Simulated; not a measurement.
# Au2Rb2Se2, B3LYP: a self-consistent calculation at fixed positions

Program: an electronic-structure code (development build), plane waves with its own PAW datasets. The cell is a known structure type with other elements put in, at an estimated volume, with no exact symmetry. It was generated, and needn't be a real material.

## Input

Lengths are in Å, energies in eV and positions fractional. Keys for the starting density, mixing and convergence are left out.

```yaml
crystal:
  lattice:
    - [3.55106097, 4.07740257, 0.00064228]
    - [3.48243472, -4.02154329, 0.05402621]
    - [-0.05436197, 0.04320927, -6.87313923]
  atoms:
    - { symbol: Au, position: [0.004825, 0.99363, 0.993938] }
    - { symbol: Au, position: [0.980443, 0.001604, 0.494967] }
    - { symbol: Rb, position: [0.354072, 0.628878, 0.752953] }
    - { symbol: Rb, position: [0.629842, 0.368924, 0.234476] }
    - { symbol: Se, position: [0.815864, 0.208659, 0.757945] }
    - { symbol: Se, position: [0.19742, 0.797093, 0.236181] }
kpoints:
  mp_grid: { grid: [2, 3, 2], shift: [0, 0, 0] }
magnetization:
  spin_polarized: false
scf:
  occupations: { method: fermi_dirac }
hamiltonian:
  pseudopotentials: { kind: paw }
  xc: b3lyp
basis:
  ecutwfc: 420
```

## Result

The hybrid ran on the mesh above. Its free energy and density were then corrected to a 4×4×3 mesh, by adding the change that a BLYP run showed between the two meshes.

- Free energy: -43849.0958 eV per cell, -7308.1826 eV per atom (its zero depends on the PAW datasets)
- Valence electrons: 88
- k-points at the start of the run: 8
- Spin: not polarised

Electrons near each atom are the smooth valence density's integral over a sphere (radii in Å: Au 1.40, Rb 1.40, Se 1.40). The spheres may overlap, only waves up to 11 Å⁻¹ are summed, and the values aren't ionic charges.

| Atom | Electrons |
|---|---|
| Au 1 | 18.08 |
| Au 2 | 17.96 |
| Rb 3 | 7.46 |
| Rb 4 | 7.45 |
| Se 5 | 15.35 |
| Se 6 | 15.29 |

Long-wave Fourier components of the smooth valence density, as the integral over the cell of the density times exp(-iG·r), in electrons:

| h k l | d, Å | Re | Im |
|---|---|---|---|
| 0 0 1 | 6.872 | 2.89 | 0.17 |
| 1 0 0 | 5.354 | 33.8 | 0.62 |
| 0 1 0 | 5.266 | 30.8 | 0.28 |
| 1 0 -1 | 4.230 | 15.6 | -3.96 |
| 0 1 -1 | 4.222 | -16.5 | 1.28 |
| 1 0 1 | 4.216 | -15.1 | -0.86 |
| 0 1 1 | 4.140 | 16.5 | 0.43 |
| 1 -1 0 | 4.049 | 6.86 | 1.33 |
| 1 1 0 | 3.516 | 59.8 | 0.78 |
| 1 -1 1 | 3.509 | -25.4 | -3.34 |
| 1 -1 -1 | 3.469 | 22.6 | -3.29 |
| 0 0 2 | 3.436 | -7.21 | 0.20 |
| 1 1 -1 | 3.150 | 0.41 | -1.27 |
| 1 1 1 | 3.110 | 3.78 | -1.29 |

This state isn't known to be the ground state.
